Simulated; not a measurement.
# Bi, BLYP with spin-orbit coupling: a self-consistent calculation at fixed positions

Program: an electronic-structure code (development build), plane waves with its own PAW datasets. The cell is a known structure type with other elements put in, at an estimated volume. It was generated, and needn't be a real material.

## Input

Lengths are in Å, energies in eV and positions fractional. Keys for the starting density, mixing and convergence are left out.

```yaml
crystal:
  lattice:
    - [-2.136502, 2.136502, 1.759089]
    - [2.136502, -2.136502, 1.759089]
    - [2.136502, 2.136502, -1.759089]
  atoms:
    - { symbol: Bi, position: [0.0, 0.0, 0.0] }
kpoints:
  mp_grid: { grid: [7, 7, 6], shift: [0.5, 0.5, 0.0] }
magnetization:
  noncollinear: true
  spin_orbit: true
scf:
  occupations: { method: fermi_dirac }
hamiltonian:
  pseudopotentials: { kind: paw_fr }
  xc: blyp
basis:
  ecutwfc: 420
```

## Result

- Free energy: -12467.5870 eV per cell, -12467.5870 eV per atom (its zero depends on the PAW datasets)
- Energy extrapolated to zero smearing: -12467.5764 eV per cell
- Valence electrons: 15
- k-points at the start of the run: 88
- Spin: spinor wavefunctions, with every site's spin moment under 0.01 μB

Electrons near each atom are the smooth valence density's integral over a sphere (radii in Å: Bi 1.40). The spheres may overlap, only waves up to 11 Å⁻¹ are summed, and the values aren't ionic charges.

| Atom | Electrons |
|---|---|
| Bi 1 | 12.83 |

Long-wave Fourier components of the smooth valence density, as its integral over the cell times exp(-iG·r), in electrons:

| h k l | d, Å | Re | Im |
|---|---|---|---|
| 0 0 1 | 3.022 | 7.96 | 0.00 |
| 1 -1 0 | 3.022 | 7.96 | 0.00 |
| 0 1 0 | 2.716 | 7.04 | 0.00 |
| 0 1 -1 | 2.716 | 7.04 | 0.00 |
| 1 0 0 | 2.716 | 7.04 | 0.00 |
| 1 0 -1 | 2.716 | 7.04 | 0.00 |
| 1 -1 1 | 2.136 | 4.91 | 0.00 |
| 1 -1 -1 | 2.136 | 4.91 | 0.00 |
| 1 1 -1 | 1.759 | 3.34 | 0.00 |
| 0 1 1 | 1.679 | 2.98 | 0.00 |
| 0 1 -2 | 1.679 | 2.98 | 0.00 |
| 1 0 1 | 1.679 | 2.98 | 0.00 |
| 1 0 -2 | 1.679 | 2.98 | 0.00 |
| 1 -2 0 | 1.679 | 2.98 | 0.00 |

This state isn't known to be the ground state.
